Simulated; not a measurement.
# KNi2In9, PBE with spin-orbit coupling: a self-consistent calculation at fixed positions

Program: an electronic-structure code (development build), plane waves with its own PAW datasets. The cell matches entry 4301695 of the Crystallography Open Database, at 1.025 times its volume per atom.

## Input

Lengths are in Å, energies in eV and positions fractional. Keys for the starting density, mixing and convergence are left out.

```yaml
crystal:
  lattice:
    - [4.432583, 7.677457, 0.0]
    - [-4.432583, 7.677457, 0.0]
    - [0.0, 0.0, 4.273511]
  atoms:
    - { symbol: K, position: [0.0, 0.0, 0.0] }
    - { symbol: Ni, position: [0.3333, 0.3334, 0.0] }
    - { symbol: Ni, position: [0.6666, 0.6667, 0.0] }
    - { symbol: In, position: [0.20837, 0.20837, 0.5] }
    - { symbol: In, position: [0.79163, 0.41674, 0.5] }
    - { symbol: In, position: [0.58326, 0.20837, 0.5] }
    - { symbol: In, position: [0.79163, 0.79163, 0.5] }
    - { symbol: In, position: [0.20837, 0.58326, 0.5] }
    - { symbol: In, position: [0.41674, 0.79163, 0.5] }
    - { symbol: In, position: [0.0, 0.5, 0.0] }
    - { symbol: In, position: [0.5, 0.5, 0.0] }
    - { symbol: In, position: [0.5, 0.0, 0.0] }
kpoints:
  mp_grid: { grid: [3, 3, 4], shift: [0.0, 0.0, 0.5] }
magnetization:
  noncollinear: true
  spin_orbit: true
scf:
  occupations: { method: cold, width: 0.023 }
hamiltonian:
  pseudopotentials: { kind: paw_fr }
  xc: pbe
basis:
  ecutwfc: 420
```

## Result

- Free energy: -63617.2411 eV per cell, -5301.4368 eV per atom (its zero depends on the PAW datasets)
- Energy extrapolated to zero smearing: -63617.2416 eV per cell
- Valence electrons: 162
- k-points at the start of the run: 8
- Spin: spinor wavefunctions, with every site's spin moment under 0.01 μB

Electrons near each atom are the smooth valence density's integral over a sphere (radii in Å: K 1.40, Ni 1.38, In 1.40). The spheres may overlap, only waves up to 11 Å⁻¹ are summed, and the values aren't ionic charges.

| Atom | Electrons |
|---|---|
| K 1 | 7.83 |
| Ni 2 | 17.66 |
| Ni 3 | 17.66 |
| In 4 | 11.42 |
| In 5 | 11.43 |
| In 6 | 11.43 |
| In 7 | 11.42 |
| In 8 | 11.43 |
| In 9 | 11.43 |
| In 10 | 11.56 |
| In 11 | 11.56 |
| In 12 | 11.56 |

Long-wave Fourier components of the smooth valence density, as its integral over the cell times exp(-iG·r), in electrons:

| h k l | d, Å | Re | Im |
|---|---|---|---|
| 0 1 0 | 7.678 | -29.2 | 0.01 |
| 1 0 0 | 7.678 | -29.2 | -0.01 |
| 1 1 0 | 7.678 | -29.2 | 0.00 |
| 1 -1 0 | 4.433 | 20.0 | 0.02 |
| 1 2 0 | 4.433 | 20.0 | -0.01 |
| 2 1 0 | 4.433 | 20.0 | 0.01 |
| 0 0 1 | 4.274 | 8.56 | 0.00 |
| 0 2 0 | 3.839 | -4.23 | 0.01 |
| 2 0 0 | 3.839 | -4.23 | -0.01 |
| 2 2 0 | 3.839 | -4.25 | 0.00 |
| 0 1 1 | 3.734 | -11.8 | 0.00 |
| 0 1 -1 | 3.734 | -11.8 | 0.00 |
| 1 0 1 | 3.734 | -11.8 | 0.00 |
| 1 0 -1 | 3.734 | -11.8 | 0.00 |

This state isn't known to be the ground state.
